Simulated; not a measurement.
# F6CrHg, r2SCAN +U: a self-consistent calculation at fixed positions

Program: an electronic-structure code (development build), plane waves with its own PAW datasets. The cell is strained, with displaced atoms. It was generated, and needn't be a real material.

## Input

Lengths are in Å, energies in eV and positions fractional. Keys for the starting density, mixing and convergence are left out.

```yaml
crystal:
  lattice:
    - [5.071896, 0.097365, 0.055242]
    - [-2.451628, 4.477543, 0.015584]
    - [-0.00499, -2.97122, 4.826814]
  atoms:
    - { symbol: F, position: [0.254262, 0.912244, 0.787073] }
    - { symbol: F, position: [0.849335, 0.050954, 0.733451] }
    - { symbol: F, position: [0.622112, 0.546776, 0.795605] }
    - { symbol: F, position: [0.755395, 0.167629, 0.194777] }
    - { symbol: F, position: [0.105702, 0.814088, 0.192435] }
    - { symbol: F, position: [0.354593, 0.418432, 0.211883] }
    - { symbol: Cr, position: [0.980007, 0.976073, 0.980966], spin: -1.0 }
    - { symbol: Hg, position: [0.43777, 0.986634, 0.556919] }
kpoints:
  mp_grid: { grid: [4, 5, 4], shift: [0.5, 0.0, 0.0] }
magnetization:
  spin_polarized: true
scf:
  occupations: { method: gaussian, width: 0.2571 }
  lower_state_search: "off"
hamiltonian:
  pseudopotentials: { kind: paw }
  xc: r2scan
  hubbard: { projectors: atomic, sites: [{ species: Cr, l: d, u_eff: 3.88 }] }
basis:
  ecutwfc: 500
```

## Result

- Free energy: -22062.7376 eV per cell, -2757.8422 eV per atom (its zero depends on the PAW datasets)
- Valence electrons: 76
- Spin: collinear
- Total spin moment of the cell: about -2.0 μB

Electrons near each atom are the smooth valence density's integral over a sphere (radii in Å: F 0.96, Cr 1.40, Hg 1.40). The spheres may overlap, only waves up to 11 Å⁻¹ are summed, and the values aren't ionic charges. The spin moments are the program's own, from other spheres that don't overlap.

| Atom | Electrons | Spin moment, μB |
|---|---|---|
| F 1 | 7.06 | 0.06 |
| F 2 | 6.78 | 0.04 |
| F 3 | 6.75 | 0.05 |
| F 4 | 6.66 | 0.12 |
| F 5 | 6.70 | 0.09 |
| F 6 | 6.68 | 0.09 |
| Cr 7 | 14.48 | -2.07 |
| Hg 8 | 19.19 | 0.11 |

Eigenvalues of the Hubbard occupation matrices (spin up; spin down):

- Cr 7 3d: 0.17 0.17 0.18 0.37 0.39; 0.45 0.47 0.76 0.95 0.96

Long-wave Fourier components of the smooth valence density, as its integral over the cell times exp(-iG·r), in electrons:

| h k l | d, Å | Re | Im |
|---|---|---|---|
| 0 0 1 | 4.854 | 4.79 | 7.35 |
| 1 0 0 | 4.328 | -3.20 | -3.86 |
| 0 1 -1 | 4.297 | 2.15 | -10.7 |
| 1 -1 0 | 4.160 | -0.85 | -7.22 |
| 0 1 0 | 3.874 | 29.9 | 3.11 |
| 1 0 -1 | 3.778 | 25.6 | 10.7 |
| 1 -1 1 | 3.751 | 25.7 | 1.96 |
| 1 0 1 | 2.868 | 14.9 | -0.09 |
| 0 1 -2 | 2.811 | 16.1 | 10.5 |
| 1 -1 -1 | 2.780 | 16.0 | -0.65 |
| 1 1 -1 | 2.635 | 4.94 | 9.95 |
| 1 -2 1 | 2.550 | 5.96 | 0.81 |
| 2 -1 0 | 2.534 | -0.24 | 7.32 |
| 0 1 1 | 2.470 | -7.07 | 9.89 |

This state isn't known to be the ground state.
